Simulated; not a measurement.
# F6SrVRb2, r2SCAN +U: a self-consistent calculation at fixed positions

Program: an electronic-structure code (development build), plane waves with its own PAW datasets. The cell is a known structure type with other elements put in, at an estimated volume. It was generated, and needn't be a real material.

## Input

Lengths are in Å, energies in eV and positions fractional. Keys for the starting density, mixing and convergence are left out.

```yaml
crystal:
  lattice:
    - [0.0, 4.294757, 4.294757]
    - [4.294757, 0.0, 4.294757]
    - [4.294757, 4.294757, 0.0]
  atoms:
    - { symbol: F, position: [0.77, 0.23, 0.23] }
    - { symbol: F, position: [0.23, 0.77, 0.23] }
    - { symbol: F, position: [0.23, 0.77, 0.77] }
    - { symbol: F, position: [0.77, 0.23, 0.77] }
    - { symbol: F, position: [0.23, 0.23, 0.77] }
    - { symbol: F, position: [0.77, 0.77, 0.23] }
    - { symbol: Sr, position: [0.5, 0.5, 0.5] }
    - { symbol: V, position: [0.0, 0.0, 0.0] }
    - { symbol: Rb, position: [0.25, 0.25, 0.25] }
    - { symbol: Rb, position: [0.75, 0.75, 0.75] }
kpoints:
  mp_grid: { grid: [4, 4, 4], shift: [0.0, 0.0, 0.0] }
magnetization:
  spin_polarized: false
scf:
  occupations: { method: tetrahedron }
  lower_state_search: "off"
hamiltonian:
  pseudopotentials: { kind: paw }
  xc: r2scan
  hubbard:
    projectors: all-electron-ortho-atomic
    sites: [{ species: V, l: d, u_eff: 1.4 }]
basis:
  ecutwfc: 500
```

## Result

- Free energy: -17898.3641 eV per cell, -1789.8364 eV per atom (its zero depends on the PAW datasets)
- Valence electrons: 83
- k-points at the start of the run: 8
- Spin: not polarised

Electrons near each atom are the smooth valence density's integral over a sphere (radii in Å: F 0.96, Sr 1.40, V 1.40, Rb 1.40). The spheres may overlap, only waves up to 11 Å⁻¹ are summed, and the values aren't ionic charges.

| Atom | Electrons |
|---|---|
| F 1 | 6.78 |
| F 2 | 6.78 |
| F 3 | 6.78 |
| F 4 | 6.78 |
| F 5 | 6.78 |
| F 6 | 6.78 |
| Sr 7 | 8.25 |
| V 8 | 12.91 |
| Rb 9 | 7.46 |
| Rb 10 | 7.46 |

Eigenvalues of the Hubbard occupation matrices (for one spin):

- V 8 3d: 0.13 0.13 0.51 0.51 0.51

Long-wave Fourier components of the smooth valence density, as its integral over the cell times exp(-iG·r), in electrons:

| h k l | d, Å | Re | Im |
|---|---|---|---|
| 0 0 1 | 4.959 | 8.48 | 0.00 |
| 0 1 0 | 4.959 | 8.48 | 0.00 |
| 1 0 0 | 4.959 | 8.48 | 0.00 |
| 1 1 1 | 4.959 | 8.48 | 0.00 |
| 0 1 1 | 4.295 | 18.0 | 0.00 |
| 1 0 1 | 4.295 | 18.0 | 0.00 |
| 1 1 0 | 4.295 | 18.0 | 0.00 |
| 0 1 -1 | 3.037 | 11.2 | 0.00 |
| 1 0 -1 | 3.037 | 11.2 | 0.00 |
| 1 1 2 | 3.037 | 11.2 | 0.00 |
| 1 2 1 | 3.037 | 11.2 | 0.00 |
| 1 -1 0 | 3.037 | 11.2 | 0.00 |
| 2 1 1 | 3.037 | 11.2 | 0.00 |
| 1 2 2 | 2.590 | 2.44 | 0.00 |

A later search on this cell and these settings reached a state 44 meV per atom lower, so the state above isn't the ground state.
